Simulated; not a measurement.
# TaCuN2, a composed functional: a self-consistent calculation at fixed positions

Program: an electronic-structure code (development build), plane waves with its own PAW datasets. The cell is a slab in vacuum. It was generated, and needn't be a real material.

## Input

Lengths are in Å, energies in eV and positions fractional. Keys for the starting density, mixing and convergence are left out.

```yaml
crystal:
  lattice:
    - [3.084516, 0.0, 0.0]
    - [0.110674, 6.129894, 0.0]
    - [0.0, 0.0, 19.18755697]
  atoms:
    - { symbol: Ta, position: [0.03877, 0.641841, 0.55512377] }
    - { symbol: Cu, position: [0.542811, 0.096222, 0.55700457], spin: 1.0 }
    - { symbol: "N", position: [0.049462, 0.668212, 0.44299543] }
    - { symbol: "N", position: [0.553714, 0.444301, 0.5220627] }
kpoints:
  mp_grid: { grid: [6, 3, 1], shift: [0.5, 0.5, 0.0] }
magnetization:
  spin_polarized: true
scf:
  occupations: { method: gaussian, width: 0.11 }
hamiltonian:
  pseudopotentials: { kind: paw }
  xc: { exchange: { b88: 0.73, rpbe: 0.27 }, correlation: lda }
efield:
  axis: 3
  dipole_correction: true
basis:
  ecutwfc: 420
```

## Result

- Free energy: -17490.1351 eV per cell, -4372.5338 eV per atom (its zero depends on the PAW datasets)
- Energy extrapolated to zero smearing: -17490.1294 eV per cell
- Valence electrons: 42
- k-points at the start of the run: 9
- Spin: collinear
- Total spin moment of the cell: about -1.8 μB

Electrons near each atom are the smooth valence density's integral over a sphere (radii in Å: Ta 1.40, Cu 1.40, N 1.02). The spheres may overlap, only waves up to 11 Å⁻¹ are summed, and the values aren't ionic charges. The spin moments are the program's own, from other spheres that don't overlap.

| Atom | Electrons | Spin moment, μB |
|---|---|---|
| Ta 1 | 11.19 | 0.05 |
| Cu 2 | 18.07 | -0.05 |
| N 3 | 4.29 | -1.26 |
| N 4 | 4.76 | -0.16 |

Long-wave Fourier components of the smooth valence density, as the integral over the cell of the density times exp(-iG·r), in electrons:

| h k l | d, Å | Re | Im |
|---|---|---|---|
| 0 0 1 | 19.188 | -39.2 | 9.78 |
| 0 0 2 | 9.594 | 31.3 | -17.8 |
| 0 0 3 | 6.396 | -20.3 | 22.7 |
| 0 1 0 | 6.130 | 1.35 | 0.62 |
| 0 1 1 | 5.839 | 1.30 | 2.66 |
| 0 1 -1 | 5.839 | -3.43 | -3.54 |
| 0 1 2 | 5.165 | -4.22 | -5.69 |
| 0 1 -2 | 5.165 | 4.68 | 5.68 |
| 0 0 4 | 4.797 | 8.31 | -24.2 |
| 0 1 3 | 4.426 | 7.03 | 7.82 |
| 0 1 -3 | 4.426 | -4.90 | -6.88 |
| 0 0 5 | 3.837 | 2.64 | 22.6 |
| 0 1 4 | 3.778 | -9.36 | -8.55 |
| 0 1 -4 | 3.778 | 4.03 | 7.13 |

This state isn't known to be the ground state.
